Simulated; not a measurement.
# Ce2Au4In2, PBE: a self-consistent calculation at fixed positions

Program: an electronic-structure code (development build), plane waves with its own PAW datasets. The cell is strained, with displaced atoms. It was generated, and needn't be a real material.

## Input

Lengths are in Å, energies in eV and positions fractional. Keys for the starting density, mixing and convergence are left out.

```yaml
crystal:
  lattice:
    - [-3.447579, 7.193081, 3.560158]
    - [3.568614, 0.024405, 3.632383]
    - [3.51753, 3.593772, 0.075488]
  atoms:
    - { symbol: Ce, position: [0.993676, 0.9825, 0.008404] }
    - { symbol: Ce, position: [0.505536, 0.517942, 0.995178] }
    - { symbol: Au, position: [0.127063, 0.367246, 0.264418] }
    - { symbol: Au, position: [0.618094, 0.883021, 0.241199] }
    - { symbol: Au, position: [0.372716, 0.130525, 0.745885] }
    - { symbol: Au, position: [0.878096, 0.624943, 0.747224] }
    - { symbol: In, position: [0.248815, 0.729766, 0.516494] }
    - { symbol: In, position: [0.753527, 0.237671, 0.501838] }
kpoints:
  mp_grid: { grid: [3, 4, 5], shift: [0.0, 0.5, 0.0] }
magnetization:
  spin_polarized: false
scf:
  occupations: { method: fermi_dirac }
  lower_state_search: "off"
hamiltonian:
  pseudopotentials: { kind: paw }
  xc: pbe
basis:
  ecutwfc: 420
```

## Result

- Free energy: -76949.4149 eV per cell, -9618.6769 eV per atom (its zero depends on the PAW datasets)
- Energy extrapolated to zero smearing: -76949.1907 eV per cell
- Valence electrons: 126
- k-points at the start of the run: 30
- Spin: not polarised

Electrons near each atom are the smooth valence density's integral over a sphere (radii in Å: Ce 1.40, Au 1.40, In 1.40). The spheres may overlap, only waves up to 11 Å⁻¹ are summed, and the values aren't ionic charges.

| Atom | Electrons |
|---|---|
| Ce 1 | 9.34 |
| Ce 2 | 9.34 |
| Au 3 | 17.85 |
| Au 4 | 17.87 |
| Au 5 | 17.85 |
| Au 6 | 17.88 |
| In 7 | 11.42 |
| In 8 | 11.43 |

Long-wave Fourier components of the smooth valence density, as its integral over the cell times exp(-iG·r), in electrons:

| h k l | d, Å | Re | Im |
|---|---|---|---|
| 1 0 0 | 8.154 | 0.08 | -0.37 |
| 0 1 0 | 4.330 | 0.19 | 0.17 |
| 1 0 1 | 4.296 | -1.08 | 2.47 |
| 0 1 1 | 4.294 | 0.39 | 1.22 |
| 1 1 1 | 4.171 | -4.94 | -0.90 |
| 1 -1 0 | 4.134 | -5.02 | 2.06 |
| 2 0 0 | 4.077 | -4.13 | 0.39 |
| 0 0 1 | 4.055 | -6.24 | 1.00 |
| 2 0 1 | 3.589 | -24.4 | -2.12 |
| 1 1 0 | 3.575 | -24.8 | 1.79 |
| 1 -1 -1 | 3.511 | -24.5 | -1.42 |
| 2 1 1 | 3.319 | 0.96 | -0.24 |
| 2 -1 0 | 3.266 | 0.96 | -3.11 |
| 1 0 -1 | 3.202 | -2.02 | 1.29 |

This state isn't known to be the ground state.
